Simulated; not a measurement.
# BiHg2I4, PBE: a self-consistent calculation at fixed positions

Program: an electronic-structure code (development build), plane waves with its own PAW datasets. The cell is a known structure type with other elements put in, then strained and with its atoms displaced. It was generated, and needn't be a real material.

## Input

Lengths are in Å, energies in eV and positions fractional. Keys for the starting density, mixing and convergence are left out.

```yaml
crystal:
  lattice:
    - [6.401741, 0.048353, 0.044001]
    - [0.048353, 6.270129, 0.091368]
    - [0.044001, 0.091368, 6.379533]
  atoms:
    - { symbol: Bi, position: [0.984862, 0.99713, 0.98656] }
    - { symbol: Hg, position: [0.009342, 0.494931, 0.495516] }
    - { symbol: Hg, position: [0.496302, 0.008365, 0.506471] }
    - { symbol: I, position: [0.264132, 0.267154, 0.227483] }
    - { symbol: I, position: [0.271166, 0.715621, 0.784004] }
    - { symbol: I, position: [0.735927, 0.729383, 0.216545] }
    - { symbol: I, position: [0.735827, 0.271801, 0.795291] }
kpoints:
  mp_grid: { grid: [3, 3, 3], shift: [0.0, 0.5, 0.5] }
magnetization:
  spin_polarized: false
scf:
  occupations: { method: fermi_dirac, width: 0.0289 }
  lower_state_search: "off"
hamiltonian:
  pseudopotentials: { kind: paw }
  xc: pbe
basis:
  ecutwfc: 420
```

## Result

- Free energy: -70072.4636 eV per cell, -10010.3519 eV per atom (its zero depends on the PAW datasets)
- Energy extrapolated to zero smearing: -70072.4529 eV per cell
- Valence electrons: 123
- k-points at the start of the run: 14
- Spin: not polarised

Electrons near each atom are the smooth valence density's integral over a sphere (radii in Å: Bi 1.40, Hg 1.40, I 1.40). The spheres may overlap, only waves up to 11 Å⁻¹ are summed, and the values aren't ionic charges.

| Atom | Electrons |
|---|---|
| Bi 1 | 12.93 |
| Hg 2 | 18.66 |
| Hg 3 | 18.66 |
| I 4 | 15.15 |
| I 5 | 15.14 |
| I 6 | 15.15 |
| I 7 | 15.18 |

Long-wave Fourier components of the smooth valence density, as its integral over the cell times exp(-iG·r), in electrons:

| h k l | d, Å | Re | Im |
|---|---|---|---|
| 1 0 0 | 6.401 | 6.55 | -0.20 |
| 0 0 1 | 6.377 | -10.5 | 0.82 |
| 0 1 0 | 6.268 | 3.80 | -1.50 |
| 1 0 1 | 4.548 | 9.62 | 3.40 |
| 0 1 1 | 4.536 | 8.80 | 2.09 |
| 1 1 0 | 4.512 | -20.8 | 2.33 |
| 1 0 -1 | 4.488 | 9.72 | 4.83 |
| 1 -1 0 | 4.445 | -20.0 | 2.34 |
| 0 1 -1 | 4.407 | 9.27 | 0.89 |
| 1 1 1 | 3.737 | 39.7 | 46.6 |
| 1 -1 -1 | 3.666 | 38.3 | 44.9 |
| 1 1 -1 | 3.632 | 40.4 | -45.6 |
| 1 -1 1 | 3.628 | 34.8 | -43.5 |
| 2 0 0 | 3.200 | -7.23 | 1.61 |

This state isn't known to be the ground state.
